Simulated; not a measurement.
# Cd4P6Br2, a composed functional: a self-consistent calculation at fixed positions

Program: an electronic-structure code (development build), plane waves with its own PAW datasets. The cell is strained, with displaced atoms. It was generated, and needn't be a real material.

## Input

Lengths are in Å, energies in eV and positions fractional. Keys for the starting density, mixing and convergence are left out.

```yaml
crystal:
  lattice:
    - [4.107649, 4.623077, 0.062748]
    - [4.074846, -4.593923, -0.094283]
    - [1.393636, -0.123219, -7.133034]
  atoms:
    - { symbol: Cd, position: [0.151904, 0.853842, 0.003736] }
    - { symbol: Cd, position: [0.844724, 0.144839, 0.498439] }
    - { symbol: Cd, position: [0.643695, 0.363341, 0.919388] }
    - { symbol: Cd, position: [0.359052, 0.643794, 0.419202] }
    - { symbol: P, position: [0.166188, 0.097257, 0.69386] }
    - { symbol: P, position: [0.086377, 0.172512, 0.18962] }
    - { symbol: P, position: [0.03639, 0.45642, 0.9953] }
    - { symbol: P, position: [0.459131, 0.04466, 0.492732] }
    - { symbol: P, position: [0.416237, 0.341035, 0.212456] }
    - { symbol: P, position: [0.336847, 0.421389, 0.710269] }
    - { symbol: Br, position: [0.629195, 0.875438, 0.926335] }
    - { symbol: Br, position: [0.877872, 0.625525, 0.424172] }
kpoints:
  mp_grid: { grid: [3, 3, 3], shift: [0.5, 0.0, 0.0] }
magnetization:
  spin_polarized: false
scf:
  occupations: { method: fermi_dirac }
  lower_state_search: "off"
hamiltonian:
  pseudopotentials: { kind: paw }
  xc: { exchange: r2scan, correlation: pbe }
basis:
  ecutwfc: 500
```

## Result

- Free energy: -43214.5738 eV per cell, -3601.2145 eV per atom (its zero depends on the PAW datasets)
- Energy extrapolated to zero smearing: -43214.5737 eV per cell
- Valence electrons: 124
- k-points at the start of the run: 14
- Spin: not polarised

Electrons near each atom are the smooth valence density's integral over a sphere (radii in Å: Cd 1.40, P 1.39, Br 1.40). The spheres may overlap, only waves up to 11 Å⁻¹ are summed, and the values aren't ionic charges.

| Atom | Electrons |
|---|---|
| Cd 1 | 18.78 |
| Cd 2 | 18.80 |
| Cd 3 | 18.80 |
| Cd 4 | 18.83 |
| P 5 | 4.76 |
| P 6 | 4.84 |
| P 7 | 4.62 |
| P 8 | 4.54 |
| P 9 | 4.62 |
| P 10 | 4.70 |
| Br 11 | 6.11 |
| Br 12 | 6.11 |

Long-wave Fourier components of the smooth valence density, as its integral over the cell times exp(-iG·r), in electrons:

| h k l | d, Å | Re | Im |
|---|---|---|---|
| 0 0 1 | 7.124 | 0.09 | -0.74 |
| 1 0 0 | 6.092 | -1.93 | -3.99 |
| 0 1 0 | 6.010 | -1.46 | -4.18 |
| 0 1 1 | 5.033 | 9.92 | 5.75 |
| 1 0 1 | 4.947 | -9.82 | -6.95 |
| 1 -1 0 | 4.606 | -10.9 | 0.22 |
| 1 0 -1 | 4.367 | 11.2 | -0.79 |
| 0 1 -1 | 4.252 | -10.9 | 1.05 |
| 1 1 0 | 4.012 | 48.3 | -0.31 |
| 1 -1 -1 | 3.932 | -9.86 | -46.4 |
| 1 1 1 | 3.831 | 0.21 | -2.66 |
| 1 -1 1 | 3.808 | 11.1 | -44.9 |
| 0 0 2 | 3.562 | 46.9 | 25.8 |
| 0 1 2 | 3.321 | 1.76 | -9.28 |

This state isn't known to be the ground state.
